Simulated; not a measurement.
# Mg4O4H4F4, a composed functional: a self-consistent calculation at fixed positions

Program: an electronic-structure code (development build), plane waves with its own PAW datasets. The cell is strained, with displaced atoms. It was generated, and needn't be a real material.

## Input

Lengths are in Å, energies in eV and positions fractional. Keys for the starting density, mixing and convergence are left out.

```yaml
crystal:
  lattice:
    - [10.343322, -0.48372, -0.083983]
    - [-0.146708, 3.034282, -0.037345]
    - [-0.038767, -0.056838, 4.649041]
  atoms:
    - { symbol: Mg, position: [0.127435, 0.751192, 0.496388] }
    - { symbol: Mg, position: [0.365036, 0.234021, 0.023005] }
    - { symbol: Mg, position: [0.623572, 0.742582, 0.987243] }
    - { symbol: Mg, position: [0.868123, 0.222297, 0.481143] }
    - { symbol: O, position: [0.45128, 0.740118, 0.793681] }
    - { symbol: O, position: [0.04443, 0.267422, 0.270465] }
    - { symbol: O, position: [0.952656, 0.763188, 0.725324] }
    - { symbol: O, position: [0.546049, 0.26519, 0.213557] }
    - { symbol: H, position: [0.922975, 0.758196, 0.913051] }
    - { symbol: H, position: [0.573589, 0.243389, 0.429315] }
    - { symbol: H, position: [0.41982, 0.732321, 0.606749] }
    - { symbol: H, position: [0.077802, 0.241318, 0.082432] }
    - { symbol: F, position: [0.205722, 0.256886, 0.756017] }
    - { symbol: F, position: [0.292672, 0.750041, 0.242265] }
    - { symbol: F, position: [0.707104, 0.264449, 0.739779] }
    - { symbol: F, position: [0.792499, 0.752662, 0.257152] }
kpoints:
  mp_grid: { grid: [2, 6, 4], shift: [0.5, 0.5, 0.0] }
magnetization:
  spin_polarized: false
scf:
  occupations: { method: cold, width: 0.0204 }
  lower_state_search: "off"
hamiltonian:
  pseudopotentials: { kind: paw }
  xc: { exchange: { b88: 0.6, pbe: 0.4 }, correlation: pbesol }
basis:
  ecutwfc: 420
```

## Result

- Free energy: -13310.2626 eV per cell, -831.8914 eV per atom (its zero depends on the PAW datasets)
- Energy extrapolated to zero smearing: -13310.2626 eV per cell
- Valence electrons: 96
- k-points at the start of the run: 24
- Spin: not polarised

Electrons near each atom are the smooth valence density's integral over a sphere (radii in Å: Mg 1.40, O 0.95, H 0.66, F 0.96). The spheres may overlap, only waves up to 11 Å⁻¹ are summed, and the values aren't ionic charges.

| Atom | Electrons |
|---|---|
| Mg 1 | 9.67 |
| Mg 2 | 9.84 |
| Mg 3 | 9.73 |
| Mg 4 | 9.83 |
| O 5 | 5.99 |
| O 6 | 5.96 |
| O 7 | 5.96 |
| O 8 | 5.88 |
| H 9 | 1.16 |
| H 10 | 0.87 |
| H 11 | 1.18 |
| H 12 | 1.10 |
| F 13 | 6.76 |
| F 14 | 6.78 |
| F 15 | 6.75 |
| F 16 | 6.78 |

Long-wave Fourier components of the smooth valence density, as its integral over the cell times exp(-iG·r), in electrons:

| h k l | d, Å | Re | Im |
|---|---|---|---|
| 1 0 0 | 10.307 | 0.06 | -0.27 |
| 2 0 0 | 5.153 | -3.82 | 0.14 |
| 0 0 1 | 4.647 | 1.03 | -1.59 |
| 1 0 -1 | 4.266 | -23.3 | -1.41 |
| 1 0 1 | 4.208 | -24.7 | -2.28 |
| 2 0 -1 | 3.483 | -1.59 | 0.04 |
| 3 0 0 | 3.436 | -0.02 | 0.60 |
| 2 0 1 | 3.420 | 3.77 | 0.27 |
| 0 1 0 | 3.023 | 0.18 | 0.22 |
| 1 -1 0 | 2.979 | 1.33 | 0.42 |
| 1 1 0 | 2.829 | 1.37 | -0.06 |
| 3 0 -1 | 2.787 | 19.4 | 1.75 |
| 3 0 1 | 2.739 | 18.3 | 2.22 |
| 2 -1 0 | 2.723 | -5.59 | 1.93 |

This state isn't known to be the ground state.
